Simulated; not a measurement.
# UC2, r2SCANh: a self-consistent calculation at fixed positions

Program: an electronic-structure code (development build), plane waves with its own PAW datasets. The cell is a known structure type with other elements put in, at an estimated volume. It was generated, and needn't be a real material.

## Input

Lengths are in Å, energies in eV and positions fractional. Keys for the starting density, mixing and convergence are left out.

```yaml
crystal:
  lattice:
    - [0.0, 3.692908, 0.0]
    - [3.692908, 0.0, 0.0]
    - [1.846454, 1.846454, -3.086318]
  atoms:
    - { symbol: U, position: [0.0, 0.0, 0.0], spin: 2.0 }
    - { symbol: C, position: [0.4011, 0.4011, 0.1978], spin: 0.0 }
    - { symbol: C, position: [0.5989, 0.5989, 0.8022], spin: 0.0 }
kpoints:
  mp_grid: { grid: [3, 3, 4], shift: [0, 0, 0] }
magnetization:
  spin_polarized: true
scf:
  occupations: { method: fermi_dirac }
hamiltonian:
  pseudopotentials: { kind: paw }
  xc: r2scanh
basis:
  ecutwfc: 500
```

## Result

The hybrid ran on the mesh above. Its free energy and density were then corrected to a 6×6×6 mesh, by adding the change that an r2SCAN run showed between the two meshes.

- Free energy: -14600.3267 eV per cell, -4866.7756 eV per atom (its zero depends on the PAW datasets)
- Valence electrons: 22
- Spin: collinear
- Total spin moment of the cell: about 2.2 μB

Electrons near each atom are the smooth valence density's integral over a sphere (radii in Å: U 1.40, C 1.06). The spheres may overlap, only waves up to 11 Å⁻¹ are summed, and the values aren't ionic charges. The spin moments are the program's own, from other spheres that don't overlap.

| Atom | Electrons | Spin moment, μB |
|---|---|---|
| U 1 | 10.88 | 1.83 |
| C 2 | 4.52 | -0.01 |
| C 3 | 4.52 | -0.01 |

Long-wave Fourier components of the smooth valence density, as the integral over the cell of the density times exp(-iG·r), in electrons:

| h k l | d, Å | Re | Im |
|---|---|---|---|
| 0 1 0 | 3.169 | 1.86 | 0.00 |
| 0 1 1 | 3.169 | 1.86 | 0.00 |
| 1 0 0 | 3.169 | 1.86 | 0.00 |
| 1 0 1 | 3.169 | 1.86 | 0.00 |
| 0 0 1 | 3.086 | 7.06 | 0.00 |
| 1 1 1 | 2.611 | 8.33 | 0.00 |
| 1 -1 0 | 2.611 | 8.37 | 0.00 |
| 1 1 0 | 1.994 | 2.81 | 0.00 |
| 1 1 2 | 1.994 | 2.81 | 0.00 |
| 1 -1 1 | 1.994 | 2.87 | 0.00 |
| 1 -1 -1 | 1.994 | 2.87 | 0.00 |
| 0 2 1 | 1.847 | 3.51 | 0.00 |
| 2 0 1 | 1.847 | 3.51 | 0.00 |
| 0 1 2 | 1.797 | 1.80 | 0.00 |

This state isn't known to be the ground state. The atoms' spin moments are those before the correction to the finer mesh. An open f shell has many self-consistent states, and a run often ends in a higher one.
